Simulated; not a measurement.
# CsTa3O10Ca2, PBE: a self-consistent calculation at fixed positions

Program: an electronic-structure code (development build), plane waves with its own PAW datasets. The cell matches entry 1522043 of the Crystallography Open Database, at 1.004 times its volume per atom.

## Input

Lengths are in Å, energies in eV and positions fractional. Keys for the starting density, mixing and convergence are left out.

```yaml
crystal:
  lattice:
    - [3.87172027, 0.0, 0.0]
    - [0.0, 3.87172027, 0.0]
    - [0.0, 0.0, 15.27676523]
  atoms:
    - { symbol: Cs, position: [0.5, 0.5, 0.5] }
    - { symbol: Ta, position: [0.0, 0.0, 0.0] }
    - { symbol: Ta, position: [0.0, 0.0, 0.2788] }
    - { symbol: Ta, position: [0.0, 0.0, 0.7212] }
    - { symbol: O, position: [0.0, 0.5, 0.255] }
    - { symbol: O, position: [0.5, 0.0, 0.255] }
    - { symbol: O, position: [0.0, 0.5, 0.745] }
    - { symbol: O, position: [0.5, 0.0, 0.745] }
    - { symbol: O, position: [0.0, 0.0, 0.125] }
    - { symbol: O, position: [0.0, 0.0, 0.875] }
    - { symbol: O, position: [0.0, 0.0, 0.391] }
    - { symbol: O, position: [0.0, 0.0, 0.609] }
    - { symbol: Ca, position: [0.5, 0.5, 0.146] }
    - { symbol: Ca, position: [0.5, 0.5, 0.854] }
    - { symbol: O, position: [0.0, 0.5, 0.0] }
    - { symbol: O, position: [0.5, 0.0, 0.0] }
kpoints:
  mp_grid: { grid: [5, 5, 2], shift: [0.0, 0.0, 0.5] }
magnetization:
  spin_polarized: false
scf:
  occupations: { method: fermi_dirac }
hamiltonian:
  pseudopotentials: { kind: paw }
  xc: pbe
basis:
  ecutwfc: 420
```

## Result

- Free energy: -44796.3543 eV per cell, -2799.7721 eV per atom (its zero depends on the PAW datasets)
- Energy extrapolated to zero smearing: -44796.3543 eV per cell
- Valence electrons: 128
- k-points at the start of the run: 6
- Spin: not polarised

Electrons near each atom are the smooth valence density's integral over a sphere (radii in Å: Cs 1.40, Ta 1.40, O 0.95, Ca 1.40). The spheres may overlap, only waves up to 11 Å⁻¹ are summed, and the values aren't ionic charges.

| Atom | Electrons |
|---|---|
| Cs 1 | 6.70 |
| Ta 2 | 12.47 |
| Ta 3 | 12.45 |
| Ta 4 | 12.45 |
| O 5 | 5.83 |
| O 6 | 5.83 |
| O 7 | 5.83 |
| O 8 | 5.83 |
| O 9 | 5.77 |
| O 10 | 5.77 |
| O 11 | 5.82 |
| O 12 | 5.82 |
| Ca 13 | 8.37 |
| Ca 14 | 8.37 |
| O 15 | 5.86 |
| O 16 | 5.86 |

Long-wave Fourier components of the smooth valence density, as its integral over the cell times exp(-iG·r), in electrons:

| h k l | d, Å | Re | Im |
|---|---|---|---|
| 0 0 1 | 15.277 | 21.6 | 0.00 |
| 0 0 2 | 7.638 | -16.3 | 0.00 |
| 0 0 3 | 5.092 | 9.98 | 0.00 |
| 0 1 0 | 3.872 | 27.3 | 0.00 |
| 1 0 0 | 3.872 | 27.3 | 0.00 |
| 0 0 4 | 3.819 | 23.9 | 0.00 |
| 0 1 1 | 3.753 | 0.76 | 0.00 |
| 0 1 -1 | 3.753 | 0.76 | 0.00 |
| 1 0 1 | 3.753 | 0.76 | 0.00 |
| 1 0 -1 | 3.753 | 0.76 | 0.00 |
| 0 1 2 | 3.453 | -5.03 | 0.00 |
| 0 1 -2 | 3.453 | -5.03 | 0.00 |
| 1 0 2 | 3.453 | -5.03 | 0.00 |
| 1 0 -2 | 3.453 | -5.03 | 0.00 |

This state isn't known to be the ground state.
